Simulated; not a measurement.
# S8P8, a composed functional: a self-consistent calculation at fixed positions

Program: an electronic-structure code (development build), plane waves with its own PAW datasets. The cell matches entry 2106562 of the Crystallography Open Database, at 0.994 times its volume per atom.

## Input

Lengths are in Å, energies in eV and positions fractional. Keys for the starting density, mixing and convergence are left out.

```yaml
crystal:
  lattice:
    - [4.87488635, 4.51367278, 0.0]
    - [4.87488635, -4.51367278, 0.0]
    - [1.91414251, 0.0, -8.51449216]
  atoms:
    - { symbol: S, position: [0.538, 0.462, 0.25] }
    - { symbol: S, position: [0.462, 0.538, 0.75] }
    - { symbol: P, position: [0.5362, 0.764, 0.13] }
    - { symbol: P, position: [0.236, 0.4638, 0.37] }
    - { symbol: P, position: [0.4638, 0.236, 0.87] }
    - { symbol: P, position: [0.764, 0.5362, 0.63] }
    - { symbol: S, position: [0.0508, 0.9492, 0.25] }
    - { symbol: S, position: [0.9492, 0.0508, 0.75] }
    - { symbol: S, position: [0.4905, 0.9015, 0.3343] }
    - { symbol: S, position: [0.0985, 0.5095, 0.1657] }
    - { symbol: S, position: [0.5095, 0.0985, 0.6657] }
    - { symbol: S, position: [0.9015, 0.4905, 0.8343] }
    - { symbol: P, position: [0.2007, 0.7959, 0.4334] }
    - { symbol: P, position: [0.2041, 0.7993, 0.0666] }
    - { symbol: P, position: [0.7993, 0.2041, 0.5666] }
    - { symbol: P, position: [0.7959, 0.2007, 0.9334] }
kpoints:
  mp_grid: { grid: [3, 3, 2], shift: [0.0, 0.0, 0.0] }
magnetization:
  spin_polarized: false
scf:
  occupations: { method: fermi_dirac }
  lower_state_search: "off"
hamiltonian:
  pseudopotentials: { kind: paw }
  xc: { exchange: r2scan, correlation: pbe }
basis:
  ecutwfc: 500
```

## Result

- Free energy: -13322.8667 eV per cell, -832.6792 eV per atom (its zero depends on the PAW datasets)
- Energy extrapolated to zero smearing: -13322.8667 eV per cell
- Valence electrons: 88
- k-points at the start of the run: 8
- Spin: not polarised

Electrons near each atom are the smooth valence density's integral over a sphere (radii in Å: S 1.32, P 1.39). The spheres may overlap, only waves up to 11 Å⁻¹ are summed, and the values aren't ionic charges.

| Atom | Electrons |
|---|---|
| S 1 | 5.53 |
| S 2 | 5.53 |
| P 3 | 4.82 |
| P 4 | 4.82 |
| P 5 | 4.82 |
| P 6 | 4.82 |
| S 7 | 5.54 |
| S 8 | 5.54 |
| S 9 | 5.55 |
| S 10 | 5.55 |
| S 11 | 5.55 |
| S 12 | 5.55 |
| P 13 | 4.83 |
| P 14 | 4.83 |
| P 15 | 4.83 |
| P 16 | 4.83 |

Long-wave Fourier components of the smooth valence density, as its integral over the cell times exp(-iG·r), in electrons:

| h k l | d, Å | Re | Im |
|---|---|---|---|
| 0 1 0 | 6.548 | -4.33 | 0.00 |
| 1 0 0 | 6.548 | -4.33 | 0.00 |
| 0 1 1 | 5.617 | 12.4 | 0.00 |
| 1 0 1 | 5.617 | -12.4 | 0.00 |
| 1 0 -1 | 4.849 | 17.2 | 0.00 |
| 0 1 -1 | 4.849 | -17.2 | 0.00 |
| 1 1 0 | 4.756 | 12.5 | 0.00 |
| 1 -1 0 | 4.514 | -8.23 | 0.00 |
| 0 0 2 | 4.257 | -16.5 | 0.00 |
| 1 -1 1 | 3.988 | 4.21 | 0.00 |
| 1 -1 -1 | 3.988 | -4.21 | 0.00 |
| 0 1 2 | 3.844 | 5.92 | 0.00 |
| 1 0 2 | 3.844 | 5.92 | 0.00 |
| 1 1 2 | 3.587 | -3.31 | 0.00 |

This state isn't known to be the ground state.
